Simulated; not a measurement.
# CoO, PBE +U with spin-orbit coupling: a self-consistent calculation at fixed positions

Program: an electronic-structure code (development build), plane waves with its own PAW datasets. The cell is a known structure type with other elements put in, at an estimated volume. It was generated, and needn't be a real material.

## Input

Lengths are in Å, energies in eV and positions fractional. Keys for the starting density, mixing and convergence are left out.

```yaml
crystal:
  lattice:
    - [0.0, 2.31619385, 2.31619385]
    - [2.31619385, 0.0, 2.31619385]
    - [2.31619385, 2.31619385, 0.0]
  atoms:
    - { symbol: Co, position: [0.0, 0.0, 0.0] }
    - { symbol: O, position: [0.25, 0.25, 0.25] }
kpoints:
  mp_grid: { grid: [7, 7, 7], shift: [0.0, 0.0, 0.0] }
magnetization:
  noncollinear: true
  spin_orbit: true
scf:
  occupations: { method: fermi_dirac, width: 0.0225 }
hamiltonian:
  pseudopotentials: { kind: paw_fr }
  xc: pbe
  hubbard:
    projectors: all-electron-ortho-atomic
    sites: [{ species: Co, l: d, u: 4.01, j: 0.8 }]
basis:
  ecutwfc: 420
```

## Result

- Free energy: -5689.7779 eV per cell, -2844.8890 eV per atom (its zero depends on the PAW datasets)
- Energy extrapolated to zero smearing: -5689.7756 eV per cell
- Valence electrons: 23
- k-points at the start of the run: 20
- Spin: spinor wavefunctions, with every site's spin moment under 0.01 μB

Electrons near each atom are the smooth valence density's integral over a sphere (radii in Å: Co 1.39, O 0.95). The spheres may overlap, only waves up to 11 Å⁻¹ are summed, and the values aren't ionic charges.

| Atom | Electrons |
|---|---|
| Co 1 | 16.60 |
| O 2 | 5.63 |

Eigenvalues of the Hubbard occupation matrices (spin and orbital together):

- Co 1 3d: 0.21 0.21 0.81 0.81 0.81 0.81 0.98 0.98 0.98 0.98

Long-wave Fourier components of the smooth valence density, as its integral over the cell times exp(-iG·r), in electrons:

| h k l | d, Å | Re | Im |
|---|---|---|---|
| 0 0 1 | 2.675 | 11.8 | -4.09 |
| 0 1 0 | 2.675 | 11.8 | -4.09 |
| 1 0 0 | 2.675 | 11.8 | -4.09 |
| 1 1 1 | 2.675 | 11.8 | 4.09 |
| 0 1 1 | 2.316 | 7.24 | 0.00 |
| 1 0 1 | 2.316 | 7.24 | 0.00 |
| 1 1 0 | 2.316 | 7.24 | 0.00 |
| 0 1 -1 | 1.638 | 10.0 | 0.00 |
| 1 0 -1 | 1.638 | 10.0 | 0.00 |
| 1 1 2 | 1.638 | 10.0 | 0.00 |
| 1 2 1 | 1.638 | 10.0 | 0.00 |
| 1 -1 0 | 1.638 | 10.0 | 0.00 |
| 2 1 1 | 1.638 | 10.0 | 0.00 |
| 0 1 2 | 1.397 | 6.50 | 1.47 |

A later search on this cell and these settings reached a state 1177 meV per atom lower, so the state above isn't the ground state.
